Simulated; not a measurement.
# Co3YbMn2, a composed functional: a self-consistent calculation at fixed positions

Program: an electronic-structure code (development build), plane waves with its own PAW datasets. The cell is a known structure type with other elements put in, at an estimated volume. It was generated, and needn't be a real material.

## Input

Lengths are in Å, energies in eV and positions fractional. Keys for the starting density, mixing and convergence are left out.

```yaml
crystal:
  lattice:
    - [5.317423, 0.0, 0.0]
    - [-2.658712, 4.605027, 0.0]
    - [0.0, 0.0, 3.221388]
  atoms:
    - { symbol: Co, position: [0.5, 0.0, 0.5] }
    - { symbol: Co, position: [0.5, 0.5, 0.5] }
    - { symbol: Co, position: [0.0, 0.5, 0.5] }
    - { symbol: Yb, position: [0.0, 0.0, 0.0] }
    - { symbol: Mn, position: [0.3333, 0.6667, 0.0] }
    - { symbol: Mn, position: [0.6666, 0.3333, 0.0] }
kpoints:
  mp_grid: { grid: [4, 4, 6], shift: [0.0, 0.0, 0.0] }
magnetization:
  spin_polarized: false
scf:
  occupations: { method: cold, width: 0.0835 }
  lower_state_search: "off"
hamiltonian:
  pseudopotentials: { kind: paw }
  xc: { exchange: rpw86, correlation: none }
basis:
  ecutwfc: 420
```

## Result

- Free energy: -36884.3274 eV per cell, -6147.3879 eV per atom (its zero depends on the PAW datasets)
- Energy extrapolated to zero smearing: -36884.3277 eV per cell
- Valence electrons: 105
- k-points at the start of the run: 28
- Spin: not polarised

Electrons near each atom are the smooth valence density's integral over a sphere (radii in Å: Co 1.39, Yb 1.40, Mn 1.40). The spheres may overlap, only waves up to 11 Å⁻¹ are summed, and the values aren't ionic charges.

| Atom | Electrons |
|---|---|
| Co 1 | 17.31 |
| Co 2 | 17.31 |
| Co 3 | 17.31 |
| Yb 4 | 22.24 |
| Mn 5 | 15.33 |
| Mn 6 | 15.33 |

Long-wave Fourier components of the smooth valence density, as its integral over the cell times exp(-iG·r), in electrons:

| h k l | d, Å | Re | Im |
|---|---|---|---|
| 0 1 0 | 4.605 | -7.55 | 0.00 |
| 1 0 0 | 4.605 | -7.56 | 0.00 |
| 1 -1 0 | 4.605 | -7.56 | 0.00 |
| 0 0 1 | 3.221 | -0.33 | 0.00 |
| 1 1 0 | 2.659 | 22.5 | 0.01 |
| 1 -2 0 | 2.659 | 22.5 | 0.01 |
| 2 -1 0 | 2.659 | 22.5 | 0.01 |
| 0 1 1 | 2.640 | 17.3 | 0.00 |
| 0 1 -1 | 2.640 | 17.3 | 0.00 |
| 1 0 1 | 2.640 | 17.3 | 0.00 |
| 1 0 -1 | 2.640 | 17.3 | 0.00 |
| 1 -1 1 | 2.640 | 17.3 | 0.00 |
| 1 -1 -1 | 2.640 | 17.3 | 0.00 |
| 0 2 0 | 2.303 | 37.1 | 0.00 |

This state isn't known to be the ground state.
